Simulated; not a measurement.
# As2Lu2Be2, a composed functional: a self-consistent calculation at fixed positions

Program: an electronic-structure code (development build), plane waves with its own PAW datasets. The cell is a known structure type with other elements put in, at an estimated volume. It was generated, and needn't be a real material.

## Input

Lengths are in Å, energies in eV and positions fractional. Keys for the starting density, mixing and convergence are left out.

```yaml
crystal:
  lattice:
    - [4.06696, 0.0, 0.0]
    - [0.0, 4.06696, 0.0]
    - [0.0, 0.0, 6.746445]
  atoms:
    - { symbol: As, position: [0.0, 0.5, 0.7783] }
    - { symbol: As, position: [0.5, 0.0, 0.2217] }
    - { symbol: Lu, position: [0.0, 0.5, 0.353] }
    - { symbol: Lu, position: [0.5, 0.0, 0.647] }
    - { symbol: Be, position: [0.0, 0.0, 0.0] }
    - { symbol: Be, position: [0.5, 0.5, 0.0] }
kpoints:
  mp_grid: { grid: [3, 3, 2], shift: [0, 0, 0] }
magnetization:
  spin_polarized: false
scf:
  occupations: { method: fermi_dirac }
hamiltonian:
  pseudopotentials: { kind: paw }
  xc: { exchange: pbe, correlation: pbe, exx: { coeff: 0.061 } }
basis:
  ecutwfc: 420
```

## Result

The hybrid ran on the mesh above. Its free energy and density were then corrected to a 5×5×3 mesh, by adding the change that a PBE run showed between the two meshes.

- Free energy: -39364.1793 eV per cell, -6560.6966 eV per atom (its zero depends on the PAW datasets)
- Valence electrons: 84
- k-points at the start of the run: 6
- Spin: not polarised

Electrons near each atom are the smooth valence density's integral over a sphere (radii in Å: As 1.40, Lu 1.40, Be 1.31). The spheres may overlap, only waves up to 11 Å⁻¹ are summed, and the values aren't ionic charges.

| Atom | Electrons |
|---|---|
| As 1 | 14.16 |
| As 2 | 14.16 |
| Lu 3 | 22.87 |
| Lu 4 | 22.87 |
| Be 5 | 1.66 |
| Be 6 | 1.66 |

Long-wave Fourier components of the smooth valence density, as its integral over the cell times exp(-iG·r), in electrons:

| h k l | d, Å | Re | Im |
|---|---|---|---|
| 0 0 1 | 6.746 | -19.7 | 0.00 |
| 0 1 1 | 3.483 | 0.00 | 7.99 |
| 0 1 -1 | 3.483 | 0.00 | -7.99 |
| 1 0 1 | 3.483 | 0.00 | -7.99 |
| 1 0 -1 | 3.483 | 0.00 | 7.99 |
| 0 0 2 | 3.373 | -28.6 | 0.00 |
| 1 1 0 | 2.876 | -52.0 | 0.00 |
| 1 -1 0 | 2.876 | -52.0 | 0.00 |
| 1 1 1 | 2.646 | 16.4 | 0.00 |
| 1 1 -1 | 2.646 | 16.4 | 0.00 |
| 1 -1 1 | 2.646 | 16.4 | 0.00 |
| 1 -1 -1 | 2.646 | 16.4 | 0.00 |
| 0 1 2 | 2.596 | 0.00 | -36.4 |
| 0 1 -2 | 2.596 | 0.00 | 36.4 |

This state isn't known to be the ground state.
